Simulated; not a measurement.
# Ho3Pt3Tl3, r2SCAN: a self-consistent calculation at fixed positions

Program: an electronic-structure code (development build), plane waves with its own PAW datasets. The cell is a known structure type with other elements put in, then strained and with its atoms displaced. It was generated, and needn't be a real material.

## Input

Lengths are in Å, energies in eV and positions fractional. Keys for the starting density, mixing and convergence are left out.

```yaml
crystal:
  lattice:
    - [7.89686, -0.111594, -0.074385]
    - [-4.045073, 6.752308, 0.099243]
    - [-0.035831, 0.034512, 3.746876]
  atoms:
    - { symbol: Ho, position: [0.573621, 0.991145, 0.436725] }
    - { symbol: Ho, position: [0.403941, 0.416632, 0.362226] }
    - { symbol: Ho, position: [0.016941, 0.592289, 0.479285] }
    - { symbol: Pt, position: [0.303605, 0.653524, 0.002214] }
    - { symbol: Pt, position: [0.650371, 0.327008, 0.05857] }
    - { symbol: Tl, position: [0.230831, 0.993079, 0.054577] }
    - { symbol: Tl, position: [0.75825, 0.723773, 0.022577] }
    - { symbol: Tl, position: [0.002849, 0.280054, 0.070299] }
    - { symbol: Pt, position: [0.99083, 0.986962, 0.589684] }
kpoints:
  mp_grid: { grid: [3, 3, 5], shift: [0.5, 0.0, 0.0] }
magnetization:
  spin_polarized: false
scf:
  occupations: { method: gaussian, width: 0.1815 }
  lower_state_search: standard
hamiltonian:
  pseudopotentials: { kind: paw }
  xc: r2scan
basis:
  ecutwfc: 500
```

## Result

- Free energy: -105974.8010 eV per cell, -11774.9779 eV per atom (its zero depends on the PAW datasets)
- Energy extrapolated to zero smearing: -105974.4108 eV per cell
- Valence electrons: 156
- k-points at the start of the run: 23
- Spin: not polarised

Electrons near each atom are the smooth valence density's integral over a sphere (radii in Å: Ho 1.40, Pt 1.40, Tl 1.40). The spheres may overlap, only waves up to 11 Å⁻¹ are summed, and the values aren't ionic charges.

| Atom | Electrons |
|---|---|
| Ho 1 | 18.92 |
| Ho 2 | 19.07 |
| Ho 3 | 19.04 |
| Pt 4 | 17.20 |
| Pt 5 | 17.10 |
| Tl 6 | 11.57 |
| Tl 7 | 11.58 |
| Tl 8 | 11.53 |
| Pt 9 | 17.20 |

Long-wave Fourier components of the smooth valence density, as its integral over the cell times exp(-iG·r), in electrons:

| h k l | d, Å | Re | Im |
|---|---|---|---|
| 1 -1 0 | 6.885 | -4.94 | -2.15 |
| 1 0 0 | 6.717 | 0.88 | -5.66 |
| 0 1 0 | 6.694 | -6.61 | 2.77 |
| 2 -1 0 | 3.947 | 13.5 | -6.77 |
| 1 -2 0 | 3.933 | 9.11 | 8.19 |
| 1 1 0 | 3.838 | 10.1 | 19.4 |
| 0 0 1 | 3.746 | -1.29 | -25.5 |
| 2 -2 0 | 3.443 | 23.6 | -8.03 |
| 2 0 0 | 3.358 | 19.4 | -4.99 |
| 0 2 0 | 3.347 | 21.5 | 2.47 |
| 1 -1 -1 | 3.326 | 0.09 | -6.18 |
| 0 1 1 | 3.294 | -20.9 | 8.45 |
| 1 0 -1 | 3.281 | -4.45 | -19.1 |
| 1 0 1 | 3.262 | -9.46 | 15.8 |

This state isn't known to be the ground state.
